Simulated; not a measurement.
# PtHgCl6Cs2, r2SCAN: a self-consistent calculation at fixed positions

Program: an electronic-structure code (development build), plane waves with its own PAW datasets. The cell is a known structure type with other elements put in, then strained and with its atoms displaced. It was generated, and needn't be a real material.

## Input

Lengths are in Å, energies in eV and positions fractional. Keys for the starting density, mixing and convergence are left out.

```yaml
crystal:
  lattice:
    - [0.099825, 7.142371, 0.065159]
    - [7.196444, 0.099825, -0.015344]
    - [3.65936, 3.573429, -5.239438]
  atoms:
    - { symbol: Pt, position: [0.996215, 0.99555, 0.009657] }
    - { symbol: Hg, position: [0.50087, 0.495529, 0.998537] }
    - { symbol: Cl, position: [0.286217, 0.285076, 0.425699] }
    - { symbol: Cl, position: [0.708419, 0.70674, 0.586673] }
    - { symbol: Cs, position: [0.748443, 0.256561, 0.496214] }
    - { symbol: Cs, position: [0.251818, 0.741891, 0.501705] }
    - { symbol: Cl, position: [0.226429, 0.215881, 0.000934] }
    - { symbol: Cl, position: [0.217296, 0.774882, 0.999913] }
    - { symbol: Cl, position: [0.78496, 0.779355, 0.00447] }
    - { symbol: Cl, position: [0.784407, 0.221738, 0.990555] }
kpoints:
  mp_grid: { grid: [3, 3, 4], shift: [0.5, 0.0, 0.0] }
magnetization:
  spin_polarized: false
scf:
  occupations: { method: gaussian, width: 0.0727 }
  lower_state_search: "off"
hamiltonian:
  pseudopotentials: { kind: paw }
  xc: r2scan
basis:
  ecutwfc: 500
```

## Result

- Free energy: -44250.5490 eV per cell, -4425.0549 eV per atom (its zero depends on the PAW datasets)
- Energy extrapolated to zero smearing: -44250.5490 eV per cell
- Valence electrons: 98
- k-points at the start of the run: 19
- Spin: not polarised

Electrons near each atom are the smooth valence density's integral over a sphere (radii in Å: Pt 1.40, Hg 1.40, Cl 1.28, Cs 1.40). The spheres may overlap, only waves up to 11 Å⁻¹ are summed, and the values aren't ionic charges.

| Atom | Electrons |
|---|---|
| Pt 1 | 17.41 |
| Hg 2 | 18.83 |
| Cl 3 | 6.31 |
| Cl 4 | 6.38 |
| Cs 5 | 6.68 |
| Cs 6 | 6.68 |
| Cl 7 | 6.34 |
| Cl 8 | 6.39 |
| Cl 9 | 6.36 |
| Cl 10 | 6.41 |

Long-wave Fourier components of the smooth valence density, as its integral over the cell times exp(-iG·r), in electrons:

| h k l | d, Å | Re | Im |
|---|---|---|---|
| 1 0 0 | 5.960 | -0.13 | 0.31 |
| 0 1 1 | 5.953 | 0.36 | -1.01 |
| 0 1 0 | 5.927 | -0.93 | -0.08 |
| 1 0 1 | 5.859 | -0.05 | -0.63 |
| 0 0 1 | 5.264 | 32.4 | -0.31 |
| 1 1 1 | 5.140 | 31.7 | 1.09 |
| 1 -1 0 | 4.998 | 31.3 | -1.04 |
| 1 1 0 | 3.696 | 28.1 | 0.90 |
| 1 1 2 | 3.659 | 28.1 | 1.14 |
| 1 -1 -1 | 3.654 | 28.0 | -0.14 |
| 0 2 1 | 3.597 | 27.2 | 0.58 |
| 1 -1 1 | 3.596 | 27.5 | -1.48 |
| 2 0 1 | 3.570 | 27.1 | 0.36 |
| 1 0 -1 | 3.172 | 6.48 | 1.35 |

This state isn't known to be the ground state.
